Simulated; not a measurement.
# Nb2Br8, PBE: a self-consistent calculation at fixed positions

Program: an electronic-structure code (development build), plane waves with its own PAW datasets. The cell is a known structure type with other elements put in, at an estimated volume. It was generated, and needn't be a real material. It carries a charge of -1 e.

## Input

Lengths are in Å, energies in eV and positions fractional. Keys for the starting density, mixing and convergence are left out.

```yaml
crystal:
  lattice:
    - [6.492705, 0.0, 0.0]
    - [0.0, 7.570204, 0.0]
    - [-2.076639, 0.0, 6.013936]
  atoms:
    - { symbol: Nb, position: [0.5, 0.33737, 0.25] }
    - { symbol: Nb, position: [0.5, 0.66263, 0.75] }
    - { symbol: Br, position: [0.2742, 0.6063, 0.0029] }
    - { symbol: Br, position: [0.7258, 0.6063, 0.4971] }
    - { symbol: Br, position: [0.7258, 0.3937, 0.9971] }
    - { symbol: Br, position: [0.2742, 0.3937, 0.5029] }
    - { symbol: Br, position: [0.2443, 0.1375, 0.0233] }
    - { symbol: Br, position: [0.7557, 0.1375, 0.4767] }
    - { symbol: Br, position: [0.7557, 0.8625, 0.9767] }
    - { symbol: Br, position: [0.2443, 0.8625, 0.5233] }
kpoints:
  mp_grid: { grid: [3, 3, 3], shift: [0.0, 0.5, 0.5] }
magnetization:
  spin_polarized: false
scf:
  occupations: { method: fermi_dirac }
  lower_state_search: "off"
hamiltonian:
  pseudopotentials: { kind: paw }
  xc: pbe
total_charge: -1
basis:
  ecutwfc: 420
```

## Result

- Free energy: -31371.9531 eV per cell, -3137.1953 eV per atom (its zero depends on the PAW datasets)
- Energy extrapolated to zero smearing: -31371.7234 eV per cell
- Valence electrons: 83
- k-points at the start of the run: 10
- Spin: not polarised

Electrons near each atom are the smooth valence density's integral over a sphere (radii in Å: Nb 1.40, Br 1.40). The spheres may overlap, only waves up to 11 Å⁻¹ are summed, and the values aren't ionic charges.

| Atom | Electrons |
|---|---|
| Nb 1 | 11.56 |
| Nb 2 | 11.56 |
| Br 3 | 6.20 |
| Br 4 | 6.20 |
| Br 5 | 6.20 |
| Br 6 | 6.20 |
| Br 7 | 6.21 |
| Br 8 | 6.21 |
| Br 9 | 6.21 |
| Br 10 | 6.21 |

Long-wave Fourier components of the smooth valence density, as the integral over the cell of the density times exp(-iG·r), in electrons:

| h k l | d, Å | Re | Im |
|---|---|---|---|
| 0 1 0 | 7.570 | -15.2 | 0.00 |
| 1 0 0 | 6.137 | -24.2 | 0.00 |
| 1 1 0 | 4.767 | 12.8 | 0.00 |
| 1 -1 0 | 4.767 | 12.8 | 0.00 |
| 0 1 1 | 4.709 | -18.3 | 0.00 |
| 0 1 -1 | 4.709 | 18.3 | 0.00 |
| 1 1 -1 | 4.305 | -18.1 | 0.00 |
| 1 -1 -1 | 4.305 | 18.1 | 0.00 |
| 0 2 0 | 3.785 | -6.54 | 0.00 |
| 1 1 1 | 3.346 | 10.7 | 0.00 |
| 1 -1 1 | 3.346 | -10.7 | 0.00 |
| 1 2 0 | 3.222 | 6.09 | 0.00 |
| 1 -2 0 | 3.222 | 6.09 | 0.00 |
| 0 2 1 | 3.203 | 10.8 | 0.00 |

This state isn't known to be the ground state.
